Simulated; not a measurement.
# K3Au3Sn2, PBE: a self-consistent calculation at fixed positions

Program: an electronic-structure code (development build), plane waves with its own PAW datasets. The cell is a known structure type with other elements put in, then strained and with its atoms displaced. It was generated, and needn't be a real material.

## Input

Lengths are in Å, energies in eV and positions fractional. Keys for the starting density, mixing and convergence are left out.

```yaml
crystal:
  lattice:
    - [5.960377, 0.145403, -0.091845]
    - [-2.854265, 5.419541, 0.165181]
    - [-3.044512, 1.917424, 7.152112]
  atoms:
    - { symbol: K, position: [0.505384, 0.459615, 0.505115] }
    - { symbol: Au, position: [0.484827, 0.028474, 0.985026] }
    - { symbol: Au, position: [0.988074, 0.50378, 0.998035] }
    - { symbol: Au, position: [0.480482, 0.519308, 0.99039] }
    - { symbol: Sn, position: [0.227017, 0.72184, 0.728942] }
    - { symbol: Sn, position: [0.771665, 0.234662, 0.281605] }
    - { symbol: K, position: [0.109576, 0.922023, 0.205361] }
    - { symbol: K, position: [0.917397, 0.074257, 0.723286] }
kpoints:
  mp_grid: { grid: [4, 4, 3], shift: [0.5, 0.0, 0.0] }
magnetization:
  spin_polarized: false
scf:
  occupations: { method: fermi_dirac }
  lower_state_search: "off"
hamiltonian:
  pseudopotentials: { kind: paw }
  xc: pbe
basis:
  ecutwfc: 420
```

## Result

- Free energy: -56110.4058 eV per cell, -7013.8007 eV per atom (its zero depends on the PAW datasets)
- Energy extrapolated to zero smearing: -56110.3242 eV per cell
- Valence electrons: 112
- k-points at the start of the run: 24
- Spin: not polarised

Electrons near each atom are the smooth valence density's integral over a sphere (radii in Å: K 1.40, Au 1.40, Sn 1.40). The spheres may overlap, only waves up to 11 Å⁻¹ are summed, and the values aren't ionic charges.

| Atom | Electrons |
|---|---|
| K 1 | 7.82 |
| Au 2 | 17.80 |
| Au 3 | 17.90 |
| Au 4 | 18.02 |
| Sn 5 | 12.56 |
| Sn 6 | 12.35 |
| K 7 | 7.88 |
| K 8 | 7.89 |

Long-wave Fourier components of the smooth valence density, as its integral over the cell times exp(-iG·r), in electrons:

| h k l | d, Å | Re | Im |
|---|---|---|---|
| 0 0 1 | 7.059 | 40.8 | 3.45 |
| 0 1 0 | 5.251 | -11.3 | -2.28 |
| 1 0 0 | 5.171 | -8.11 | -3.03 |
| 1 -1 -1 | 5.042 | -9.08 | -3.72 |
| 0 1 1 | 4.962 | -24.0 | 0.71 |
| 1 0 -1 | 4.782 | -22.8 | -3.40 |
| 1 -1 0 | 4.530 | -23.7 | -1.64 |
| 1 -1 -2 | 3.777 | 6.92 | -0.81 |
| 1 0 1 | 3.748 | 4.73 | -5.78 |
| 0 1 -1 | 3.725 | 5.70 | 5.23 |
| 0 0 2 | 3.529 | 17.5 | 0.31 |
| 0 1 2 | 3.428 | -20.1 | -4.63 |
| 1 0 -2 | 3.329 | -21.8 | 6.10 |
| 1 -1 1 | 3.190 | -21.5 | -2.30 |

This state isn't known to be the ground state.
